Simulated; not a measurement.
# HfCl2C2O2, PBE: a self-consistent calculation at fixed positions

Program: an electronic-structure code (development build), plane waves with its own PAW datasets. The system is an isolated atom, molecule or cluster in a periodic box.

## Input

Lengths are in Å, energies in eV and positions fractional. Keys for the starting density, mixing and convergence are left out.

```yaml
crystal:
  lattice:
    - [11.32647, 0.0, 0.0]
    - [0.0, 11.32647, 0.0]
    - [0.0, 0.0, 11.32647]
  atoms:
    - { symbol: Hf, position: [0.5, 0.5, 0.5] }
    - { symbol: Cl, position: [0.628247448, 0.628247448, 0.628247448] }
    - { symbol: Cl, position: [0.628247448, 0.371752552, 0.371752552] }
    - { symbol: C, position: [0.373062598, 0.626937402, 0.373062598] }
    - { symbol: O, position: [0.314443026, 0.685556974, 0.314443026] }
    - { symbol: C, position: [0.373062598, 0.373062598, 0.626937402] }
    - { symbol: O, position: [0.314443026, 0.314443026, 0.685556974] }
kpoints:
  mp_grid: { grid: [1, 1, 1], shift: [0.0, 0.0, 0.0] }
magnetization:
  spin_polarized: false
scf:
  occupations: { method: gaussian, width: 0.152 }
  lower_state_search: "off"
hamiltonian:
  pseudopotentials: { kind: paw }
  xc: pbe
basis:
  ecutwfc: 420
```

## Result

- Free energy: -19516.2379 eV per cell, -2788.0340 eV per atom (its zero depends on the PAW datasets)
- Energy extrapolated to zero smearing: -19516.2078 eV per cell
- Valence electrons: 60
- k-points at the start of the run: 1
- Spin: not polarised

Electrons near each atom are the smooth valence density's integral over a sphere (radii in Å: Hf 1.40, Cl 1.28, C 1.06, O 0.95). The spheres may overlap, only waves up to 11 Å⁻¹ are summed, and the values aren't ionic charges.

| Atom | Electrons |
|---|---|
| Hf 1 | 23.68 |
| Cl 2 | 6.15 |
| Cl 3 | 6.15 |
| C 4 | 4.71 |
| O 5 | 5.95 |
| C 6 | 4.71 |
| O 7 | 5.95 |

Long-wave Fourier components of the smooth valence density, as its integral over the cell times exp(-iG·r), in electrons:

| h k l | d, Å | Re | Im |
|---|---|---|---|
| 0 0 1 | 11.326 | -44.1 | 0.00 |
| 0 1 0 | 11.326 | -44.1 | 0.00 |
| 1 0 0 | 11.326 | -44.1 | -6.45 |
| 0 1 1 | 8.009 | 42.2 | 0.00 |
| 0 1 -1 | 8.009 | 28.8 | 0.00 |
| 1 0 1 | 8.009 | 35.4 | 1.34 |
| 1 0 -1 | 8.009 | 35.4 | 1.34 |
| 1 1 0 | 8.009 | 35.4 | 1.34 |
| 1 -1 0 | 8.009 | 35.4 | 1.34 |
| 1 1 1 | 6.539 | -32.1 | -15.7 |
| 1 1 -1 | 6.539 | -28.6 | 16.0 |
| 1 -1 1 | 6.539 | -28.6 | 16.0 |
| 1 -1 -1 | 6.539 | -32.1 | -15.7 |
| 0 0 2 | 5.663 | 14.4 | 0.00 |

This state isn't known to be the ground state.
